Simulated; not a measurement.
# CdOs3N, PBE with spin-orbit coupling: a self-consistent calculation at fixed positions

Program: an electronic-structure code (development build), plane waves with its own PAW datasets. The cell is a known structure type with other elements put in, at an estimated volume. It was generated, and needn't be a real material.

## Input

Lengths are in Å, energies in eV and positions fractional. Keys for the starting density, mixing and convergence are left out.

```yaml
crystal:
  lattice:
    - [3.986662, 0.0, 0.0]
    - [0.0, 3.986662, 0.0]
    - [0.0, 0.0, 3.986662]
  atoms:
    - { symbol: Cd, position: [0.0, 0.0, 0.0] }
    - { symbol: Os, position: [0.0, 0.5, 0.5], spin: 2, spin_axis: [-0.69008, -0.59702, -0.40909] }
    - { symbol: Os, position: [0.5, 0.0, 0.5], spin: 2, spin_axis: [-0.69008, -0.59702, -0.40909] }
    - { symbol: Os, position: [0.5, 0.5, 0.0], spin: 2, spin_axis: [-0.69008, -0.59702, -0.40909] }
    - { symbol: "N", position: [0.5, 0.5, 0.5] }
kpoints:
  mp_grid: { grid: [5, 5, 5], shift: [0.5, 0.5, 0.5] }
magnetization:
  noncollinear: true
  spin_orbit: true
scf:
  occupations: { method: gaussian, width: 0.015 }
hamiltonian:
  pseudopotentials: { kind: paw_fr }
  xc: pbe
basis:
  ecutwfc: 420
```

## Result

- Free energy: -42878.0437 eV per cell, -8575.6087 eV per atom (its zero depends on the PAW datasets)
- Energy extrapolated to zero smearing: -42878.0435 eV per cell
- Valence electrons: 73
- k-points at the start of the run: 63
- Spin: spinor wavefunctions
- Total spin moment of the cell: about (-0.1, -0.1, 0.0) μB

Electrons near each atom are the smooth valence density's integral over a sphere (radii in Å: Cd 1.40, Os 1.40, N 1.02). The spheres may overlap, only waves up to 11 Å⁻¹ are summed, and the values aren't ionic charges. The spin moments are the program's own, under a smooth weight round each atom that overlaps its neighbours', so an atom can show some of a neighbour's spin and they needn't add up to the total.

| Atom | Electrons | Spin moment (x, y, z), μB |
|---|---|---|
| Cd 1 | 19.21 | 0.00, 0.00, 0.00 |
| Os 2 | 15.33 | -0.03, -0.02, -0.01 |
| Os 3 | 15.33 | -0.03, -0.02, -0.01 |
| Os 4 | 15.33 | -0.03, -0.02, 0.00 |
| N 5 | 5.55 | 0.00, 0.00, 0.00 |

Long-wave Fourier components of the smooth valence density, as its integral over the cell times exp(-iG·r), in electrons:

| h k l | d, Å | Re | Im |
|---|---|---|---|
| 0 0 1 | 3.987 | 0.52 | 0.00 |
| 0 1 0 | 3.987 | 0.52 | 0.00 |
| 1 0 0 | 3.987 | 0.52 | 0.00 |
| 0 1 1 | 2.819 | 7.38 | 0.00 |
| 0 1 -1 | 2.819 | 7.38 | 0.00 |
| 1 0 1 | 2.819 | 7.38 | 0.00 |
| 1 0 -1 | 2.819 | 7.38 | 0.00 |
| 1 1 0 | 2.819 | 7.38 | 0.00 |
| 1 -1 0 | 2.819 | 7.38 | 0.00 |
| 1 1 1 | 2.302 | 27.7 | 0.00 |
| 1 1 -1 | 2.302 | 27.7 | 0.00 |
| 1 -1 1 | 2.302 | 27.7 | 0.00 |
| 1 -1 -1 | 2.302 | 27.7 | 0.00 |
| 0 0 2 | 1.993 | 26.5 | 0.00 |

This state isn't known to be the ground state.
